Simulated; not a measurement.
# Cu4AgLu, PBE: a self-consistent calculation at fixed positions

Program: an electronic-structure code (development build), plane waves with its own PAW datasets. The cell is a known structure type with other elements put in, then strained and with its atoms displaced. It was generated, and needn't be a real material.

## Input

Lengths are in Å, energies in eV and positions fractional. Keys for the starting density, mixing and convergence are left out.

```yaml
crystal:
  lattice:
    - [0.0067, 3.681433, 3.581558]
    - [3.300163, 0.162131, 3.426127]
    - [3.479183, 3.705022, -0.016889]
  atoms:
    - { symbol: Cu, position: [0.390517, 0.308841, 0.395269] }
    - { symbol: Cu, position: [0.801225, 0.393272, 0.314158] }
    - { symbol: Cu, position: [0.368548, 0.396655, 0.935225] }
    - { symbol: Cu, position: [0.375988, 0.858861, 0.410478] }
    - { symbol: Ag, position: [0.990581, 0.040603, 0.961609] }
    - { symbol: Lu, position: [0.744521, 0.755635, 0.750533] }
kpoints:
  mp_grid: { grid: [5, 5, 4], shift: [0.0, 0.5, 0.0] }
magnetization:
  spin_polarized: false
scf:
  occupations: { method: fermi_dirac }
  lower_state_search: "off"
hamiltonian:
  pseudopotentials: { kind: paw }
  xc: pbe
basis:
  ecutwfc: 420
```

## Result

- Free energy: -48823.1183 eV per cell, -8137.1864 eV per atom (its zero depends on the PAW datasets)
- Energy extrapolated to zero smearing: -48823.0811 eV per cell
- Valence electrons: 120
- k-points at the start of the run: 51
- Spin: not polarised

Electrons near each atom are the smooth valence density's integral over a sphere (radii in Å: Cu 1.40, Ag 1.40, Lu 1.40). The spheres may overlap, only waves up to 11 Å⁻¹ are summed, and the values aren't ionic charges.

| Atom | Electrons |
|---|---|
| Cu 1 | 19.20 |
| Cu 2 | 19.06 |
| Cu 3 | 18.82 |
| Cu 4 | 19.04 |
| Ag 5 | 18.30 |
| Lu 6 | 23.06 |

Long-wave Fourier components of the smooth valence density, as its integral over the cell times exp(-iG·r), in electrons:

| h k l | d, Å | Re | Im |
|---|---|---|---|
| 0 0 1 | 4.129 | -3.39 | -3.67 |
| 1 1 1 | 4.091 | -2.77 | 0.92 |
| 1 0 0 | 4.086 | -15.8 | 2.49 |
| 0 1 0 | 3.850 | -6.12 | -6.43 |
| 1 0 1 | 3.606 | 8.29 | 8.99 |
| 1 1 0 | 3.507 | -1.54 | -2.58 |
| 0 1 1 | 3.380 | -22.5 | 1.44 |
| 2 1 1 | 2.567 | 33.7 | -19.6 |
| 1 1 2 | 2.536 | 22.2 | 19.6 |
| 1 0 -1 | 2.499 | 26.7 | -4.60 |
| 0 1 -1 | 2.464 | 22.0 | -12.4 |
| 1 -1 0 | 2.401 | 24.9 | -5.51 |
| 1 2 1 | 2.373 | 22.3 | -9.62 |
| 2 1 2 | 2.204 | 9.78 | 28.4 |

This state isn't known to be the ground state.
